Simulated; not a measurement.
# S4Cs2Fe2PtTe2, a composed functional: a self-consistent calculation at fixed positions

Program: an electronic-structure code (development build), plane waves with its own PAW datasets. The cell is a stack of two films. It was generated, and needn't be a real material.

## Input

Lengths are in Å, energies in eV and positions fractional. Keys for the starting density, mixing and convergence are left out.

```yaml
crystal:
  lattice:
    - [5.164258, 0.004348, 0.012739]
    - [0.005762, 6.869017, 0.004317]
    - [0.020745, 0.005305, 8.470896]
  atoms:
    - { symbol: S, position: [0.170427, 0.806506, 0.352332] }
    - { symbol: S, position: [0.168417, 0.323318, 0.354823] }
    - { symbol: Cs, position: [0.661405, 0.065537, 0.114844] }
    - { symbol: Cs, position: [0.684765, 0.057583, 0.598148] }
    - { symbol: Fe, position: [0.405095, 0.558462, 0.356223] }
    - { symbol: Fe, position: [0.920428, 0.56846, 0.35117] }
    - { symbol: S, position: [0.671145, 0.567996, 0.577273] }
    - { symbol: S, position: [0.6689, 0.56889, 0.140942] }
    - { symbol: Pt, position: [0.066468, 0.9182, 0.870501] }
    - { symbol: Te, position: [0.318061, 0.241647, 0.874537] }
    - { symbol: Te, position: [0.795606, 0.581151, 0.867593] }
kpoints:
  mp_grid: { grid: [4, 3, 2], shift: [0.5, 0.5, 0.0] }
magnetization:
  spin_polarized: false
scf:
  occupations: { method: fermi_dirac, width: 0.0218 }
  lower_state_search: "off"
hamiltonian:
  pseudopotentials: { kind: paw }
  xc: { exchange: r2scan, correlation: pbesol }
basis:
  ecutwfc: 500
```

## Result

- Free energy: -50566.6488 eV per cell, -4596.9681 eV per atom (its zero depends on the PAW datasets)
- Energy extrapolated to zero smearing: -50566.6444 eV per cell
- Valence electrons: 124
- k-points at the start of the run: 12
- Spin: not polarised

Electrons near each atom are the smooth valence density's integral over a sphere (radii in Å: S 1.32, Cs 1.40, Fe 1.40, Pt 1.40, Te 1.40). The spheres may overlap, only waves up to 11 Å⁻¹ are summed, and the values aren't ionic charges.

| Atom | Electrons |
|---|---|
| S 1 | 5.53 |
| S 2 | 5.57 |
| Cs 3 | 6.77 |
| Cs 4 | 6.73 |
| Fe 5 | 16.35 |
| Fe 6 | 16.32 |
| S 7 | 5.38 |
| S 8 | 5.52 |
| Pt 9 | 16.94 |
| Te 10 | 14.17 |
| Te 11 | 14.06 |

Long-wave Fourier components of the smooth valence density, as its integral over the cell times exp(-iG·r), in electrons:

| h k l | d, Å | Re | Im |
|---|---|---|---|
| 0 0 1 | 8.471 | 5.08 | -1.42 |
| 0 1 0 | 6.869 | -21.5 | 11.4 |
| 0 1 1 | 5.339 | 27.1 | 16.6 |
| 0 1 -1 | 5.332 | 10.3 | -30.8 |
| 1 0 0 | 5.164 | 7.30 | 3.63 |
| 1 0 1 | 4.419 | 3.54 | 5.30 |
| 1 0 -1 | 4.400 | 6.87 | -6.02 |
| 0 0 2 | 4.235 | -7.33 | 53.9 |
| 1 1 0 | 4.131 | -6.25 | 1.92 |
| 1 -1 0 | 4.125 | 19.4 | -25.6 |
| 1 1 1 | 3.720 | -1.10 | -5.31 |
| 1 -1 1 | 3.713 | 31.6 | -3.81 |
| 1 1 -1 | 3.706 | -6.98 | 0.68 |
| 1 -1 -1 | 3.704 | -5.23 | -33.3 |

This state isn't known to be the ground state.
